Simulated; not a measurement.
# Sb4Te4I4, a composed functional: a self-consistent calculation at fixed positions

Program: an electronic-structure code (development build), plane waves with its own PAW datasets. The cell is a slab in vacuum. It was generated, and needn't be a real material.

## Input

Lengths are in Å, energies in eV and positions fractional. Keys for the starting density, mixing and convergence are left out.

```yaml
crystal:
  lattice:
    - [6.940053, 0.0, 0.0]
    - [0.491909, -7.465852, 0.0]
    - [0.0, 0.0, 16.921114]
  atoms:
    - { symbol: Sb, position: [0.570234, 0.718561, 0.07392] }
    - { symbol: Sb, position: [0.773213, 0.548802, 0.290179] }
    - { symbol: Sb, position: [0.490689, 0.224072, 0.018341] }
    - { symbol: Sb, position: [0.706094, 0.094782, 0.240529] }
    - { symbol: Te, position: [0.363276, 0.018449, 0.133613] }
    - { symbol: Te, position: [0.548873, 0.864179, 0.372968] }
    - { symbol: Te, position: [0.885121, 0.792086, 0.177002] }
    - { symbol: Te, position: [0.083061, 0.645459, 0.39695] }
    - { symbol: I, position: [0.369244, 0.495671, 0.207696] }
    - { symbol: I, position: [0.57005, 0.346023, 0.433484] }
    - { symbol: I, position: [0.874646, 0.289644, 0.101969] }
    - { symbol: I, position: [0.081981, 0.134244, 0.334964] }
kpoints:
  mp_grid: { grid: [3, 3, 1], shift: [0.5, 0.5, 0.0] }
magnetization:
  spin_polarized: false
scf:
  occupations: { method: fermi_dirac, width: 0.0161 }
  lower_state_search: "off"
hamiltonian:
  pseudopotentials: { kind: paw }
  xc:
    exchange: { pbe: { weight: 1.0, kappa: 0.942, mu: 0.1665 } }
    correlation: lda
basis:
  ecutwfc: 420
```

## Result

- Free energy: -84063.6298 eV per cell, -7005.3025 eV per atom (its zero depends on the PAW datasets)
- Energy extrapolated to zero smearing: -84063.6271 eV per cell
- Valence electrons: 192
- k-points at the start of the run: 5
- Spin: not polarised

Electrons near each atom are the smooth valence density's integral over a sphere (radii in Å: Sb 1.40, Te 1.40, I 1.40). The spheres may overlap, only waves up to 11 Å⁻¹ are summed, and the values aren't ionic charges.

| Atom | Electrons |
|---|---|
| Sb 1 | 12.95 |
| Sb 2 | 12.95 |
| Sb 3 | 12.97 |
| Sb 4 | 12.96 |
| Te 5 | 14.16 |
| Te 6 | 13.93 |
| Te 7 | 14.19 |
| Te 8 | 13.91 |
| I 9 | 15.09 |
| I 10 | 15.04 |
| I 11 | 15.09 |
| I 12 | 15.03 |

Long-wave Fourier components of the smooth valence density, as its integral over the cell times exp(-iG·r), in electrons:

| h k l | d, Å | Re | Im |
|---|---|---|---|
| 0 0 1 | 16.921 | 12.7 | -131 |
| 0 0 2 | 8.461 | -17.0 | -4.14 |
| 0 1 0 | 7.466 | -1.13 | -8.71 |
| 1 0 0 | 6.925 | -26.9 | 25.2 |
| 0 1 1 | 6.830 | 13.1 | -10.2 |
| 0 1 -1 | 6.830 | 8.69 | -7.60 |
| 1 0 1 | 6.409 | 4.02 | 10.8 |
| 1 0 -1 | 6.409 | -32.8 | -1.05 |
| 0 0 3 | 5.640 | 5.63 | -39.6 |
| 0 1 2 | 5.598 | -6.62 | -20.1 |
| 0 1 -2 | 5.598 | -1.40 | -5.12 |
| 1 0 2 | 5.359 | -17.0 | 2.13 |
| 1 0 -2 | 5.359 | -26.6 | -15.3 |
| 1 1 0 | 5.252 | -3.79 | 1.71 |

This state isn't known to be the ground state.
